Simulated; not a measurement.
# B4Ir4Eu, PBE: a self-consistent calculation at fixed positions

Program: an electronic-structure code (development build), plane waves with its own PAW datasets. The cell is a crystal's, with a point defect. It was generated, and needn't be a real material.

## Input

Lengths are in Å, energies in eV and positions fractional. Keys for the starting density, mixing and convergence are left out.

```yaml
crystal:
  lattice:
    - [-0.011821, 4.723001, 2.977279]
    - [-0.018611, -4.764282, 3.041412]
    - [5.447565, 0.024519, -3.036347]
  atoms:
    - { symbol: B, position: [0.692972, 0.789077, 0.241507] }
    - { symbol: B, position: [0.080489, 0.463794, 0.264431] }
    - { symbol: B, position: [0.319743, 0.188458, 0.751579] }
    - { symbol: B, position: [0.958687, 0.556898, 0.772303] }
    - { symbol: Ir, position: [0.743223, 0.505641, 0.989352] }
    - { symbol: Ir, position: [0.026399, 0.788024, 0.505737] }
    - { symbol: Ir, position: [0.274873, 0.513922, 0.026048] }
    - { symbol: Ir, position: [0.007262, 0.248838, 0.507735] }
    - { symbol: Eu, position: [0.625353, 0.854781, 0.718594] }
kpoints:
  mp_grid: { grid: [4, 4, 4], shift: [0.5, 0.0, 0.0] }
magnetization:
  spin_polarized: false
scf:
  occupations: { method: fermi_dirac }
  lower_state_search: "off"
hamiltonian:
  pseudopotentials: { kind: paw }
  xc: pbe
basis:
  ecutwfc: 420
```

## Result

- Free energy: -57127.2116 eV per cell, -6347.4680 eV per atom (its zero depends on the PAW datasets)
- Energy extrapolated to zero smearing: -57126.7421 eV per cell
- Valence electrons: 97
- k-points at the start of the run: 32
- Spin: not polarised

Electrons near each atom are the smooth valence density's integral over a sphere (radii in Å: B 1.15, Ir 1.40, Eu 1.40). The spheres may overlap, only waves up to 11 Å⁻¹ are summed, and the values aren't ionic charges.

| Atom | Electrons |
|---|---|
| B 1 | 3.26 |
| B 2 | 2.90 |
| B 3 | 3.21 |
| B 4 | 2.91 |
| Ir 5 | 16.35 |
| Ir 6 | 16.30 |
| Ir 7 | 16.30 |
| Ir 8 | 16.12 |
| Eu 9 | 14.66 |

Long-wave Fourier components of the smooth valence density, as its integral over the cell times exp(-iG·r), in electrons:

| h k l | d, Å | Re | Im |
|---|---|---|---|
| 0 0 1 | 5.432 | -2.66 | 13.3 |
| 1 -1 0 | 4.743 | 5.27 | 12.6 |
| 0 1 -1 | 4.643 | -24.6 | -9.15 |
| 0 1 0 | 4.610 | -18.2 | 11.7 |
| 1 0 -1 | 4.594 | -17.7 | 8.89 |
| 1 0 0 | 4.567 | 16.9 | 5.88 |
| 1 -1 1 | 3.575 | -3.81 | -1.45 |
| 1 -1 -1 | 3.571 | 3.73 | -3.54 |
| 1 1 -1 | 3.009 | -2.99 | 10.1 |
| 0 1 -2 | 2.968 | -23.3 | -4.94 |
| 1 0 -2 | 2.954 | 24.2 | -9.34 |
| 0 1 1 | 2.942 | -28.2 | 7.00 |
| 1 0 1 | 2.932 | -27.1 | -4.24 |
| 1 -2 1 | 2.729 | 5.90 | 8.28 |

This state isn't known to be the ground state.
